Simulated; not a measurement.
# B2Sc2, PBE: a self-consistent calculation at fixed positions

Program: an electronic-structure code (development build), plane waves with its own PAW datasets. The cell is a known structure type with other elements put in, at an estimated volume. It was generated, and needn't be a real material.

## Input

Lengths are in Å, energies in eV and positions fractional. Keys for the starting density, mixing and convergence are left out.

```yaml
crystal:
  lattice:
    - [1.55416, 2.691883, 0.0]
    - [-1.55416, 2.691883, 0.0]
    - [0.0, 0.0, 5.146622]
  atoms:
    - { symbol: B, position: [0.66667, 0.66666, 0.0] }
    - { symbol: B, position: [0.33334, 0.33333, 0.5] }
    - { symbol: Sc, position: [0.66667, 0.66666, 0.375] }
    - { symbol: Sc, position: [0.33334, 0.33333, 0.875] }
kpoints:
  mp_grid: { grid: [7, 7, 4], shift: [0.0, 0.0, 0.5] }
magnetization:
  spin_polarized: false
scf:
  occupations: { method: fermi_dirac }
  lower_state_search: "off"
hamiltonian:
  pseudopotentials: { kind: paw }
  xc: pbe
basis:
  ecutwfc: 420
```

## Result

- Free energy: -4572.7550 eV per cell, -1143.1888 eV per atom (its zero depends on the PAW datasets)
- Energy extrapolated to zero smearing: -4572.6913 eV per cell
- Valence electrons: 28
- k-points at the start of the run: 16
- Spin: not polarised

Electrons near each atom are the smooth valence density's integral over a sphere (radii in Å: B 1.15, Sc 1.40). The spheres may overlap, only waves up to 11 Å⁻¹ are summed, and the values aren't ionic charges.

| Atom | Electrons |
|---|---|
| B 1 | 3.50 |
| B 2 | 3.50 |
| Sc 3 | 11.04 |
| Sc 4 | 11.04 |

Long-wave Fourier components of the smooth valence density, as its integral over the cell times exp(-iG·r), in electrons:

| h k l | d, Å | Re | Im |
|---|---|---|---|
| 0 1 0 | 2.692 | -7.13 | 0.00 |
| 1 1 0 | 2.692 | -7.13 | 0.00 |
| 1 0 0 | 2.692 | -7.13 | 0.00 |
| 0 0 2 | 2.573 | 2.29 | 11.1 |
| 0 1 1 | 2.385 | 6.30 | -4.65 |
| 0 1 -1 | 2.385 | -6.30 | -4.65 |
| 1 0 1 | 2.385 | 6.30 | -4.65 |
| 1 0 -1 | 2.385 | -6.30 | -4.65 |
| 1 1 1 | 2.385 | -6.30 | 4.65 |
| 1 1 -1 | 2.385 | 6.30 | 4.65 |
| 0 1 2 | 1.860 | -0.34 | -3.78 |
| 0 1 -2 | 1.860 | -0.34 | 3.78 |
| 1 1 2 | 1.860 | -0.34 | -3.78 |
| 1 1 -2 | 1.860 | -0.34 | 3.78 |

This state isn't known to be the ground state.
